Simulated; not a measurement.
# Sr4Cu2O6, PBE +U: a self-consistent calculation at fixed positions

Program: an electronic-structure code (development build), plane waves with its own PAW datasets. The cell matches entry 2002247 of the Crystallography Open Database, at 0.986 times its volume per atom.

## Input

Lengths are in Å, energies in eV and positions fractional. Keys for the starting density, mixing and convergence are left out.

```yaml
crystal:
  lattice:
    - [-6.31484833, 1.94701187, 1.73449294]
    - [12.62969665, -3.89402375, 3.46898588]
    - [6.31484833, 1.94701187, -1.73449294]
  atoms:
    - { symbol: Sr, position: [0.5, 0.1762, 0.8524], spin: 0.0 }
    - { symbol: Sr, position: [0.5, 0.6762, 0.8524], spin: 0.0 }
    - { symbol: Sr, position: [0.5, 0.3238, 0.1476], spin: 0.0 }
    - { symbol: Sr, position: [0.5, 0.8238, 0.1476], spin: 0.0 }
    - { symbol: Cu, position: [0.5, 0.0, 0.5], spin: 1.0 }
    - { symbol: Cu, position: [0.5, 0.5, 0.5], spin: 1.0 }
    - { symbol: O, position: [0.5, 0.077, 0.654], spin: 0.0 }
    - { symbol: O, position: [0.5, 0.577, 0.654], spin: 0.0 }
    - { symbol: O, position: [0.5, 0.423, 0.346], spin: 0.0 }
    - { symbol: O, position: [0.5, 0.923, 0.346], spin: 0.0 }
    - { symbol: O, position: [0.0, 0.0, 0.0], spin: 0.0 }
    - { symbol: O, position: [0.0, 0.5, 0.0], spin: 0.0 }
kpoints:
  mp_grid: { grid: [7, 3, 5], shift: [0.5, 0.0, 0.5] }
magnetization:
  spin_polarized: true
scf:
  occupations: { method: fermi_dirac }
hamiltonian:
  pseudopotentials: { kind: paw }
  xc: pbe
  hubbard:
    projectors: all-electron-ortho-atomic
    sites: [{ species: Cu, l: d, u: 4.64, j: 0.62 }]
basis:
  ecutwfc: 420
```

## Result

- Free energy: -30840.0628 eV per cell, -2570.0052 eV per atom (its zero depends on the PAW datasets)
- Energy extrapolated to zero smearing: -30840.0394 eV per cell
- Valence electrons: 114
- k-points at the start of the run: 53
- Spin: collinear, with every site's spin moment under 0.01 μB

Electrons near each atom are the smooth valence density's integral over a sphere (radii in Å: Sr 1.40, Cu 1.40, O 0.95). The spheres may overlap, only waves up to 11 Å⁻¹ are summed, and the values aren't ionic charges.

| Atom | Electrons |
|---|---|
| Sr 1 | 8.16 |
| Sr 2 | 8.16 |
| Sr 3 | 8.16 |
| Sr 4 | 8.16 |
| Cu 5 | 19.21 |
| Cu 6 | 19.21 |
| O 7 | 5.64 |
| O 8 | 5.64 |
| O 9 | 5.64 |
| O 10 | 5.64 |
| O 11 | 5.67 |
| O 12 | 5.67 |

Long-wave Fourier components of the smooth valence density, as its integral over the cell times exp(-iG·r), in electrons:

| h k l | d, Å | Re | Im |
|---|---|---|---|
| 1 -2 -1 | 6.315 | 29.5 | 0.00 |
| 0 0 1 | 3.721 | -18.8 | 0.00 |
| 1 -2 0 | 3.721 | -18.8 | 0.00 |
| 1 0 -1 | 3.345 | 38.3 | 0.00 |
| 0 2 0 | 3.345 | 38.3 | 0.00 |
| 2 -4 -2 | 3.157 | 7.98 | 0.00 |
| 1 -2 -2 | 2.859 | -18.9 | 0.00 |
| 2 -4 -1 | 2.859 | -18.9 | 0.00 |
| 2 -2 -2 | 2.677 | 34.6 | 0.00 |
| 1 -4 -1 | 2.677 | 34.6 | 0.00 |
| 0 2 -1 | 2.590 | -50.5 | 0.00 |
| 1 0 0 | 2.590 | -50.5 | 0.00 |
| 1 0 -2 | 2.397 | -9.02 | 0.00 |
| 2 -2 -1 | 2.397 | -9.02 | 0.00 |

This state isn't known to be the ground state.
